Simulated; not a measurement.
# Nd4Ga4Au4, BLYP: a self-consistent calculation at fixed positions

Program: an electronic-structure code (development build), plane waves with its own PAW datasets. The cell is a known structure type with other elements put in, at an estimated volume. It was generated, and needn't be a real material.

## Input

Lengths are in Å, energies in eV and positions fractional. Keys for the starting density, mixing and convergence are left out.

```yaml
crystal:
  lattice:
    - [2.212328, 3.83187, 0.0]
    - [-4.424665, 0.0, 0.0]
    - [0.0, 0.0, 15.918574]
  atoms:
    - { symbol: Nd, position: [0.0, 0.0, 0.0] }
    - { symbol: Nd, position: [0.0, 0.0, 0.5] }
    - { symbol: Ga, position: [0.66667, 0.33334, 0.10958] }
    - { symbol: Ga, position: [0.33333, 0.66666, 0.60958] }
    - { symbol: Ga, position: [0.66667, 0.33334, 0.39042] }
    - { symbol: Ga, position: [0.33333, 0.66666, 0.89042] }
    - { symbol: Au, position: [0.66667, 0.33334, 0.65955] }
    - { symbol: Au, position: [0.33333, 0.66666, 0.15955] }
    - { symbol: Au, position: [0.66667, 0.33334, 0.84045] }
    - { symbol: Au, position: [0.33333, 0.66666, 0.34045] }
    - { symbol: Nd, position: [0.0, 0.0, 0.25] }
    - { symbol: Nd, position: [0.0, 0.0, 0.75] }
kpoints:
  mp_grid: { grid: [5, 5, 2], shift: [0.0, 0.0, 0.5] }
magnetization:
  spin_polarized: false
scf:
  occupations: { method: fermi_dirac, width: 0.0147 }
  lower_state_search: "off"
hamiltonian:
  pseudopotentials: { kind: paw }
  xc: blyp
basis:
  ecutwfc: 420
```

## Result

- Free energy: -97279.3119 eV per cell, -8106.6093 eV per atom (its zero depends on the PAW datasets)
- Energy extrapolated to zero smearing: -97279.2784 eV per cell
- Valence electrons: 184
- k-points at the start of the run: 5
- Spin: not polarised

Electrons near each atom are the smooth valence density's integral over a sphere (radii in Å: Nd 1.40, Ga 1.40, Au 1.40). The spheres may overlap, only waves up to 11 Å⁻¹ are summed, and the values aren't ionic charges.

| Atom | Electrons |
|---|---|
| Nd 1 | 11.55 |
| Nd 2 | 11.55 |
| Ga 3 | 12.16 |
| Ga 4 | 12.16 |
| Ga 5 | 12.16 |
| Ga 6 | 12.16 |
| Au 7 | 18.02 |
| Au 8 | 18.02 |
| Au 9 | 18.02 |
| Au 10 | 18.02 |
| Nd 11 | 11.63 |
| Nd 12 | 11.63 |

Long-wave Fourier components of the smooth valence density, as the integral over the cell of the density times exp(-iG·r), in electrons:

| h k l | d, Å | Re | Im |
|---|---|---|---|
| 0 0 2 | 7.959 | -20.3 | 0.00 |
| 0 0 4 | 3.980 | -40.3 | 0.00 |
| 0 1 0 | 3.832 | -14.7 | 0.00 |
| 1 0 0 | 3.832 | -14.7 | 0.00 |
| 1 -1 0 | 3.832 | -14.7 | 0.00 |
| 0 1 1 | 3.725 | 18.0 | 0.00 |
| 0 1 -1 | 3.725 | -18.0 | 0.00 |
| 1 0 1 | 3.725 | -18.0 | 0.00 |
| 1 0 -1 | 3.725 | 18.0 | 0.00 |
| 1 -1 1 | 3.725 | 18.0 | 0.00 |
| 1 -1 -1 | 3.725 | -18.0 | 0.00 |
| 0 1 2 | 3.453 | 7.12 | 0.00 |
| 0 1 -2 | 3.453 | 7.12 | 0.00 |
| 1 0 2 | 3.453 | 7.12 | 0.00 |

This state isn't known to be the ground state. Spin polarisation was switched off, and a magnetic state may lie much lower.
